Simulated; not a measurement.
# Pd5ZnSe, PBE with spin-orbit coupling: a self-consistent calculation at fixed positions

Program: an electronic-structure code (development build), plane waves with its own PAW datasets. The cell is strained, with displaced atoms. It was generated, and needn't be a real material.

## Input

Lengths are in Å, energies in eV and positions fractional. Keys for the starting density, mixing and convergence are left out.

```yaml
crystal:
  lattice:
    - [3.945009, -0.012892, -0.000676]
    - [-0.012892, 3.937322, 0.014256]
    - [-0.001188, 0.025038, 6.938866]
  atoms:
    - { symbol: Pd, position: [0.512412, 0.028688, 0.739822] }
    - { symbol: Pd, position: [0.033272, 0.512547, 0.694679] }
    - { symbol: Pd, position: [0.526299, 0.033206, 0.271576] }
    - { symbol: Pd, position: [0.998176, 0.506103, 0.277877] }
    - { symbol: Pd, position: [0.973129, 0.98124, 0.993243] }
    - { symbol: Zn, position: [0.464385, 0.484081, 0.982897] }
    - { symbol: Se, position: [0.977282, 0.999168, 0.488356] }
kpoints:
  mp_grid: { grid: [5, 5, 3], shift: [0.0, 0.5, 0.5] }
magnetization:
  noncollinear: true
  spin_orbit: true
scf:
  occupations: { method: fermi_dirac, width: 0.0101 }
hamiltonian:
  pseudopotentials: { kind: paw_fr }
  xc: pbe
basis:
  ecutwfc: 420
```

## Result

- Free energy: -43664.3460 eV per cell, -6237.7637 eV per atom (its zero depends on the PAW datasets)
- Energy extrapolated to zero smearing: -43664.3452 eV per cell
- Valence electrons: 118
- k-points at the start of the run: 38
- Spin: spinor wavefunctions, with every site's spin moment under 0.01 μB

Electrons near each atom are the smooth valence density's integral over a sphere (radii in Å: Pd 1.40, Zn 1.40, Se 1.40). The spheres may overlap, only waves up to 11 Å⁻¹ are summed, and the values aren't ionic charges.

| Atom | Electrons |
|---|---|
| Pd 1 | 17.46 |
| Pd 2 | 17.48 |
| Pd 3 | 17.48 |
| Pd 4 | 17.47 |
| Pd 5 | 17.38 |
| Zn 6 | 11.38 |
| Se 7 | 15.56 |

Long-wave Fourier components of the smooth valence density, as its integral over the cell times exp(-iG·r), in electrons:

| h k l | d, Å | Re | Im |
|---|---|---|---|
| 0 0 1 | 6.939 | 1.14 | 0.21 |
| 1 0 0 | 3.945 | 16.5 | 2.64 |
| 0 1 0 | 3.937 | 16.1 | -2.99 |
| 0 0 2 | 3.469 | -13.9 | 2.74 |
| 0 1 1 | 3.435 | -4.49 | 0.11 |
| 1 0 -1 | 3.430 | -15.6 | 1.35 |
| 1 0 1 | 3.429 | -7.59 | -3.27 |
| 0 1 -1 | 3.414 | -2.97 | 1.13 |
| 1 -1 0 | 2.796 | -14.5 | 2.26 |
| 1 1 0 | 2.778 | -13.8 | 17.4 |
| 0 1 2 | 2.612 | 10.9 | 8.50 |
| 1 0 -2 | 2.606 | 16.6 | 4.16 |
| 1 0 2 | 2.605 | 13.1 | -3.19 |
| 1 -1 -1 | 2.598 | 16.6 | -1.15 |

This state isn't known to be the ground state.
